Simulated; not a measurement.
# SSr, PBE: a self-consistent calculation at fixed positions

Program: an electronic-structure code (development build), plane waves with its own PAW datasets. The cell is a crystal's, with a point defect. It was generated, and needn't be a real material.

## Input

Lengths are in Å, energies in eV and positions fractional. Keys for the starting density, mixing and convergence are left out.

```yaml
crystal:
  lattice:
    - [-0.004673, 3.124003, 3.106662]
    - [3.120016, 0.041104, 3.060885]
    - [3.132436, 3.090646, 0.028683]
  atoms:
    - { symbol: S, position: [0.653495, 0.426735, 0.48782] }
    - { symbol: Sr, position: [0.967367, 0.938711, 0.067149] }
kpoints:
  mp_grid: { grid: [5, 5, 5], shift: [0.0, 0.5, 0.0] }
magnetization:
  spin_polarized: false
scf:
  occupations: { method: fermi_dirac }
  lower_state_search: "off"
hamiltonian:
  pseudopotentials: { kind: paw }
  xc: pbe
basis:
  ecutwfc: 420
```

## Result

- Free energy: -4449.9896 eV per cell, -2224.9948 eV per atom (its zero depends on the PAW datasets)
- Energy extrapolated to zero smearing: -4449.9896 eV per cell
- Valence electrons: 16
- k-points at the start of the run: 63
- Spin: not polarised

Electrons near each atom are the smooth valence density's integral over a sphere (radii in Å: S 1.32, Sr 1.40). The spheres may overlap, only waves up to 11 Å⁻¹ are summed, and the values aren't ionic charges.

| Atom | Electrons |
|---|---|
| S 1 | 5.40 |
| Sr 2 | 8.11 |

Long-wave Fourier components of the smooth valence density, as its integral over the cell times exp(-iG·r), in electrons:

| h k l | d, Å | Re | Im |
|---|---|---|---|
| 1 0 0 | 3.606 | 3.51 | 4.12 |
| 1 1 1 | 3.599 | 2.29 | 2.43 |
| 0 0 1 | 3.554 | 1.56 | -2.55 |
| 0 1 0 | 3.535 | 1.99 | 0.52 |
| 0 1 1 | 3.128 | 7.41 | 1.33 |
| 1 0 1 | 3.086 | 6.49 | -3.28 |
| 1 1 0 | 3.069 | 6.42 | 1.23 |
| 2 1 1 | 2.203 | 2.88 | -0.10 |
| 1 1 2 | 2.200 | 3.88 | -1.13 |
| 1 0 -1 | 2.197 | 2.90 | 0.68 |
| 1 -1 0 | 2.194 | 2.99 | -1.66 |
| 1 2 1 | 2.185 | 3.52 | 1.49 |
| 0 1 -1 | 2.150 | 2.86 | 2.34 |
| 1 -1 -1 | 1.887 | 1.96 | 1.02 |

This state isn't known to be the ground state.
